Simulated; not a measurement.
# Au2InYbLi2O4, PBE: a self-consistent calculation at fixed positions

Program: an electronic-structure code (development build), plane waves with its own PAW datasets. The cell is a stack of two films. It was generated, and needn't be a real material.

## Input

Lengths are in Å, energies in eV and positions fractional. Keys for the starting density, mixing and convergence are left out.

```yaml
crystal:
  lattice:
    - [4.351452, 0.048503, -0.044815]
    - [0.054944, 4.936745, -0.016002]
    - [-0.075868, -0.023915, 7.536666]
  atoms:
    - { symbol: Au, position: [0.175572, 0.410435, 0.392034] }
    - { symbol: Au, position: [0.660468, 0.919973, 0.377794] }
    - { symbol: In, position: [0.157272, 0.931286, 0.13464] }
    - { symbol: Yb, position: [0.680448, 0.395335, 0.140089] }
    - { symbol: Li, position: [0.257995, 0.747536, 0.639162] }
    - { symbol: Li, position: [0.766921, 0.241513, 0.826751] }
    - { symbol: O, position: [0.344795, 0.185596, 0.627498] }
    - { symbol: O, position: [0.109555, 0.312733, 0.633883] }
    - { symbol: O, position: [0.862909, 0.818423, 0.815835] }
    - { symbol: O, position: [0.624952, 0.690118, 0.823989] }
kpoints:
  mp_grid: { grid: [4, 4, 3], shift: [0.0, 0.5, 0.0] }
magnetization:
  spin_polarized: false
scf:
  occupations: { method: fermi_dirac }
  lower_state_search: "off"
hamiltonian:
  pseudopotentials: { kind: paw }
  xc: pbe
basis:
  ecutwfc: 420
```

## Result

- Free energy: -48362.4203 eV per cell, -4836.2420 eV per atom (its zero depends on the PAW datasets)
- Energy extrapolated to zero smearing: -48362.2942 eV per cell
- Valence electrons: 105
- k-points at the start of the run: 24
- Spin: not polarised

Electrons near each atom are the smooth valence density's integral over a sphere (radii in Å: Au 1.40, In 1.40, Yb 1.40, Li 1.40, O 0.95). The spheres may overlap, only waves up to 11 Å⁻¹ are summed, and the values aren't ionic charges.

| Atom | Electrons |
|---|---|
| Au 1 | 18.13 |
| Au 2 | 17.80 |
| In 3 | 11.44 |
| Yb 4 | 22.11 |
| Li 5 | 2.92 |
| Li 6 | 2.83 |
| O 7 | 6.22 |
| O 8 | 6.29 |
| O 9 | 6.05 |
| O 10 | 6.06 |

Long-wave Fourier components of the smooth valence density, as its integral over the cell times exp(-iG·r), in electrons:

| h k l | d, Å | Re | Im |
|---|---|---|---|
| 0 0 1 | 7.535 | -7.70 | -25.9 |
| 0 1 0 | 4.936 | -5.76 | -8.76 |
| 1 0 0 | 4.350 | -3.22 | 8.89 |
| 0 1 -1 | 4.140 | 3.99 | -0.43 |
| 0 1 1 | 4.117 | -11.0 | 8.55 |
| 1 0 -1 | 3.801 | -8.07 | 12.7 |
| 0 0 2 | 3.768 | -10.1 | -2.18 |
| 1 0 1 | 3.735 | 4.22 | 21.1 |
| 1 1 0 | 3.300 | -7.76 | -1.10 |
| 1 -1 0 | 3.228 | 6.16 | 1.70 |
| 1 1 -1 | 3.045 | 32.8 | -7.39 |
| 0 1 -2 | 3.004 | 17.0 | -9.96 |
| 1 1 1 | 3.002 | 32.4 | -24.1 |
| 0 1 2 | 2.986 | -17.4 | 3.33 |

This state isn't known to be the ground state.
